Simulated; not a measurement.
# Rh2Sb2O6, a composed functional: a self-consistent calculation at fixed positions

Program: an electronic-structure code (development build), plane waves with its own PAW datasets. The cell is disordered. It was generated, and needn't be a real material.

## Input

Lengths are in Å, energies in eV and positions fractional. Keys for the starting density, mixing and convergence are left out.

```yaml
crystal:
  lattice:
    - [4.801766, -0.311664, -0.157869]
    - [-0.314201, 5.821951, 0.524326]
    - [0.749716, -0.719796, 5.430467]
  atoms:
    - { symbol: Rh, position: [0.252472, 0.470501, 0.165447] }
    - { symbol: Rh, position: [0.595933, 0.357364, 0.712466] }
    - { symbol: Sb, position: [0.932432, 0.979623, 0.711911] }
    - { symbol: Sb, position: [0.704722, 0.175159, 0.195394] }
    - { symbol: O, position: [0.998444, 0.61172, 0.853533] }
    - { symbol: O, position: [0.665458, 0.762775, 0.109812] }
    - { symbol: O, position: [0.592357, 0.690895, 0.456422] }
    - { symbol: O, position: [0.120252, 0.372332, 0.619316] }
    - { symbol: O, position: [0.427257, 0.969853, 0.542631] }
    - { symbol: O, position: [0.967174, 0.622699, 0.494973] }
kpoints:
  mp_grid: { grid: [4, 3, 4], shift: [0.5, 0.5, 0.5] }
magnetization:
  spin_polarized: false
scf:
  occupations: { method: fermi_dirac }
  lower_state_search: "off"
hamiltonian:
  pseudopotentials: { kind: paw }
  xc: { exchange: rpw86, correlation: pbe }
basis:
  ecutwfc: 420
```

## Result

- Free energy: -29381.7007 eV per cell, -2938.1701 eV per atom (its zero depends on the PAW datasets)
- Energy extrapolated to zero smearing: -29381.5449 eV per cell
- Valence electrons: 100
- k-points at the start of the run: 24
- Spin: not polarised

Electrons near each atom are the smooth valence density's integral over a sphere (radii in Å: Rh 1.40, Sb 1.40, O 0.95). The spheres may overlap, only waves up to 11 Å⁻¹ are summed, and the values aren't ionic charges.

| Atom | Electrons |
|---|---|
| Rh 1 | 15.70 |
| Rh 2 | 15.80 |
| Sb 3 | 12.77 |
| Sb 4 | 12.86 |
| O 5 | 5.34 |
| O 6 | 5.34 |
| O 7 | 5.29 |
| O 8 | 5.38 |
| O 9 | 5.40 |
| O 10 | 5.37 |

Long-wave Fourier components of the smooth valence density, as its integral over the cell times exp(-iG·r), in electrons:

| h k l | d, Å | Re | Im |
|---|---|---|---|
| 0 1 0 | 5.807 | -13.8 | -8.73 |
| 0 0 1 | 5.491 | -7.14 | 6.29 |
| 1 0 0 | 4.752 | -1.97 | 12.5 |
| 0 1 -1 | 4.063 | -6.02 | -7.89 |
| 0 1 1 | 3.920 | -2.69 | 2.25 |
| 1 -1 0 | 3.907 | -0.26 | 6.77 |
| 1 0 1 | 3.799 | -5.19 | 8.35 |
| 1 1 0 | 3.485 | 3.47 | 22.8 |
| 1 0 -1 | 3.418 | 6.60 | -10.2 |
| 1 -1 1 | 3.366 | 21.6 | 16.7 |
| 1 -1 -1 | 3.028 | -20.2 | -1.10 |
| 1 1 1 | 3.020 | 6.62 | 19.4 |
| 0 2 0 | 2.904 | 7.59 | 4.39 |
| 1 1 -1 | 2.869 | -0.44 | 1.09 |

This state isn't known to be the ground state.
